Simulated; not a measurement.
# F6Rb3Bi, r2SCAN with spin-orbit coupling: a self-consistent calculation at fixed positions

Program: an electronic-structure code (development build), plane waves with its own PAW datasets. The cell is a known structure type with other elements put in, then strained and with its atoms displaced. It was generated, and needn't be a real material.

## Input

Lengths are in Å, energies in eV and positions fractional. Keys for the starting density, mixing and convergence are left out.

```yaml
crystal:
  lattice:
    - [0.061817, 4.600504, 4.856065]
    - [4.86509, -0.135877, 5.053759]
    - [4.799926, 4.733034, -0.070713]
  atoms:
    - { symbol: F, position: [0.765241, 0.24614, 0.226871] }
    - { symbol: F, position: [0.221891, 0.774036, 0.232477] }
    - { symbol: F, position: [0.245655, 0.752755, 0.774153] }
    - { symbol: F, position: [0.767471, 0.237258, 0.753854] }
    - { symbol: F, position: [0.244785, 0.238937, 0.75985] }
    - { symbol: F, position: [0.761705, 0.758758, 0.244894] }
    - { symbol: Rb, position: [0.503889, 0.496627, 0.491286] }
    - { symbol: Rb, position: [0.248421, 0.252319, 0.254326] }
    - { symbol: Rb, position: [0.735105, 0.748351, 0.757619] }
    - { symbol: Bi, position: [0.980855, 0.01093, 0.005169] }
kpoints:
  mp_grid: { grid: [4, 3, 3], shift: [0.5, 0.5, 0.0] }
magnetization:
  noncollinear: true
  spin_orbit: true
scf:
  occupations: { method: cold, width: 0.2225 }
hamiltonian:
  pseudopotentials: { kind: paw_fr }
  xc: r2scan
total_charge: 2
basis:
  ecutwfc: 500
```

## Result

- Free energy: -27069.7879 eV per cell, -2706.9788 eV per atom (its zero depends on the PAW datasets)
- Energy extrapolated to zero smearing: -27069.7879 eV per cell
- Valence electrons: 82
- k-points at the start of the run: 18
- Spin: spinor wavefunctions, with every site's spin moment under 0.01 μB

Electrons near each atom are the smooth valence density's integral over a sphere (radii in Å: F 0.96, Rb 1.40, Bi 1.40). The spheres may overlap, only waves up to 11 Å⁻¹ are summed, and the values aren't ionic charges.

| Atom | Electrons |
|---|---|
| F 1 | 6.60 |
| F 2 | 6.59 |
| F 3 | 6.56 |
| F 4 | 6.59 |
| F 5 | 6.55 |
| F 6 | 6.56 |
| Rb 7 | 7.49 |
| Rb 8 | 7.40 |
| Rb 9 | 7.40 |
| Bi 10 | 12.28 |

Long-wave Fourier components of the smooth valence density, as its integral over the cell times exp(-iG·r), in electrons:

| h k l | d, Å | Re | Im |
|---|---|---|---|
| 0 1 0 | 5.737 | 7.17 | -0.95 |
| 0 0 1 | 5.638 | 8.33 | -0.70 |
| 1 1 1 | 5.529 | 8.86 | -0.16 |
| 1 0 0 | 5.438 | 7.41 | 1.45 |
| 1 1 0 | 4.983 | 17.6 | -0.36 |
| 0 1 1 | 4.800 | 17.5 | -0.10 |
| 1 0 1 | 4.729 | 17.6 | -0.96 |
| 0 1 -1 | 3.529 | 12.2 | 0.59 |
| 1 2 1 | 3.503 | 12.1 | 0.69 |
| 1 0 -1 | 3.413 | 11.6 | 2.09 |
| 1 1 2 | 3.370 | 11.9 | -0.88 |
| 1 -1 0 | 3.368 | 11.6 | 1.24 |
| 2 1 1 | 3.340 | 11.5 | 0.85 |
| 1 2 0 | 3.050 | 2.93 | -0.22 |

This state isn't known to be the ground state.
